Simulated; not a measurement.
# SrC4O4, r2SCAN: a self-consistent calculation at fixed positions

Program: an electronic-structure code (development build), plane waves with its own PAW datasets. The system is an isolated atom, molecule or cluster in a periodic box.

## Input

Lengths are in Å, energies in eV and positions fractional. Keys for the starting density, mixing and convergence are left out.

```yaml
crystal:
  lattice:
    - [13.207673, 0.0, 0.0]
    - [0.0, 13.207673, 0.0]
    - [0.0, 0.0, 13.207673]
  atoms:
    - { symbol: Sr, position: [0.5, 0.5, 0.5] }
    - { symbol: C, position: [0.619510312, 0.619510312, 0.619510312] }
    - { symbol: O, position: [0.669780545, 0.669780545, 0.669780545] }
    - { symbol: C, position: [0.619510312, 0.380489688, 0.380489688] }
    - { symbol: O, position: [0.669780545, 0.330219455, 0.330219455] }
    - { symbol: C, position: [0.380489688, 0.619510312, 0.380489688] }
    - { symbol: O, position: [0.330219455, 0.669780545, 0.330219455] }
    - { symbol: C, position: [0.380489688, 0.380489688, 0.619510312] }
    - { symbol: O, position: [0.330219455, 0.330219455, 0.669780545] }
kpoints:
  mp_grid: { grid: [1, 1, 1], shift: [0.0, 0.0, 0.0] }
magnetization:
  spin_polarized: false
scf:
  occupations: { method: fermi_dirac }
  lower_state_search: "off"
hamiltonian:
  pseudopotentials: { kind: paw }
  xc: r2scan
basis:
  ecutwfc: 500
```

## Result

- Free energy: -6828.3622 eV per cell, -758.7069 eV per atom (its zero depends on the PAW datasets)
- Energy extrapolated to zero smearing: -6828.1468 eV per cell
- Valence electrons: 50
- k-points at the start of the run: 1
- Spin: not polarised

Electrons near each atom are the smooth valence density's integral over a sphere (radii in Å: Sr 1.40, C 1.06, O 0.95). The spheres may overlap, only waves up to 11 Å⁻¹ are summed, and the values aren't ionic charges.

| Atom | Electrons |
|---|---|
| Sr 1 | 8.03 |
| C 2 | 4.72 |
| O 3 | 5.98 |
| C 4 | 4.72 |
| O 5 | 5.98 |
| C 6 | 4.72 |
| O 7 | 5.98 |
| C 8 | 4.72 |
| O 9 | 5.98 |

Long-wave Fourier components of the smooth valence density, as its integral over the cell times exp(-iG·r), in electrons:

| h k l | d, Å | Re | Im |
|---|---|---|---|
| 0 0 1 | 13.208 | -32.0 | 0.00 |
| 0 1 0 | 13.208 | -32.0 | 0.00 |
| 1 0 0 | 13.208 | -32.0 | 0.00 |
| 0 1 1 | 9.339 | 22.3 | 0.00 |
| 0 1 -1 | 9.339 | 22.3 | 0.00 |
| 1 0 1 | 9.339 | 22.3 | 0.00 |
| 1 0 -1 | 9.339 | 22.3 | 0.00 |
| 1 1 0 | 9.339 | 22.3 | 0.00 |
| 1 -1 0 | 9.339 | 22.3 | 0.00 |
| 1 1 1 | 7.625 | -16.7 | -20.1 |
| 1 1 -1 | 7.625 | -16.7 | 20.1 |
| 1 -1 1 | 7.625 | -16.7 | 20.1 |
| 1 -1 -1 | 7.625 | -16.7 | -20.1 |
| 0 0 2 | 6.604 | -3.04 | 0.00 |

This state isn't known to be the ground state.
